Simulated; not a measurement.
# As3Sn3, LDA with spin-orbit coupling: a self-consistent calculation at fixed positions

Program: an electronic-structure code (development build), plane waves with its own PAW datasets. The cell is a crystal's, with a point defect. It was generated, and needn't be a real material.

## Input

Lengths are in Å, energies in eV and positions fractional. Keys for the starting density, mixing and convergence are left out.

```yaml
crystal:
  lattice:
    - [0.680262, -3.982546, 0.012904]
    - [0.005937, 2.060639, -3.475908]
    - [12.09214, -0.019035, -0.031831]
  atoms:
    - { symbol: As, position: [0.000883, 0.050487, 0.000801] }
    - { symbol: Sn, position: [0.286911, 0.224013, 0.57084] }
    - { symbol: Sn, position: [0.39714, 0.698942, 0.867021] }
    - { symbol: Sn, position: [0.536065, 0.266003, 0.134748] }
    - { symbol: As, position: [0.13792, 0.574486, 0.288305] }
    - { symbol: As, position: [0.821214, 0.458922, 0.718852] }
kpoints:
  mp_grid: { grid: [5, 5, 2], shift: [0.0, 0.0, 0.0] }
magnetization:
  noncollinear: true
  spin_orbit: true
scf:
  occupations: { method: fermi_dirac, width: 0.0113 }
hamiltonian:
  pseudopotentials: { kind: paw_fr }
  xc: lda
basis:
  ecutwfc: 420
```

## Result

- Free energy: -31964.8437 eV per cell, -5327.4740 eV per atom (its zero depends on the PAW datasets)
- Energy extrapolated to zero smearing: -31964.8425 eV per cell
- Valence electrons: 87
- k-points at the start of the run: 26
- Spin: spinor wavefunctions, with every site's spin moment under 0.01 μB

Electrons near each atom are the smooth valence density's integral over a sphere (radii in Å: As 1.40, Sn 1.40). The spheres may overlap, only waves up to 11 Å⁻¹ are summed, and the values aren't ionic charges.

| Atom | Electrons |
|---|---|
| As 1 | 14.10 |
| Sn 2 | 12.05 |
| Sn 3 | 12.23 |
| Sn 4 | 12.19 |
| As 5 | 13.66 |
| As 6 | 13.97 |

Long-wave Fourier components of the smooth valence density, as its integral over the cell times exp(-iG·r), in electrons:

| h k l | d, Å | Re | Im |
|---|---|---|---|
| 0 0 1 | 11.851 | 14.0 | 5.72 |
| 0 0 2 | 5.926 | -6.04 | -8.19 |
| 0 0 3 | 3.950 | 7.46 | 8.68 |
| 1 -1 0 | 3.488 | -2.42 | -4.66 |
| 1 0 1 | 3.472 | -8.88 | 3.74 |
| 0 1 0 | 3.468 | -12.2 | -10.7 |
| 1 -1 1 | 3.439 | 4.67 | 11.9 |
| 0 1 1 | 3.426 | 9.11 | 1.99 |
| 1 0 0 | 3.417 | 4.59 | -10.6 |
| 1 -1 -1 | 3.261 | 3.13 | 1.86 |
| 1 0 2 | 3.253 | 8.73 | -2.47 |
| 0 1 -1 | 3.239 | 12.2 | 5.33 |
| 1 -1 2 | 3.143 | 6.17 | -4.48 |
| 0 1 2 | 3.139 | 2.50 | -13.3 |

This state isn't known to be the ground state.
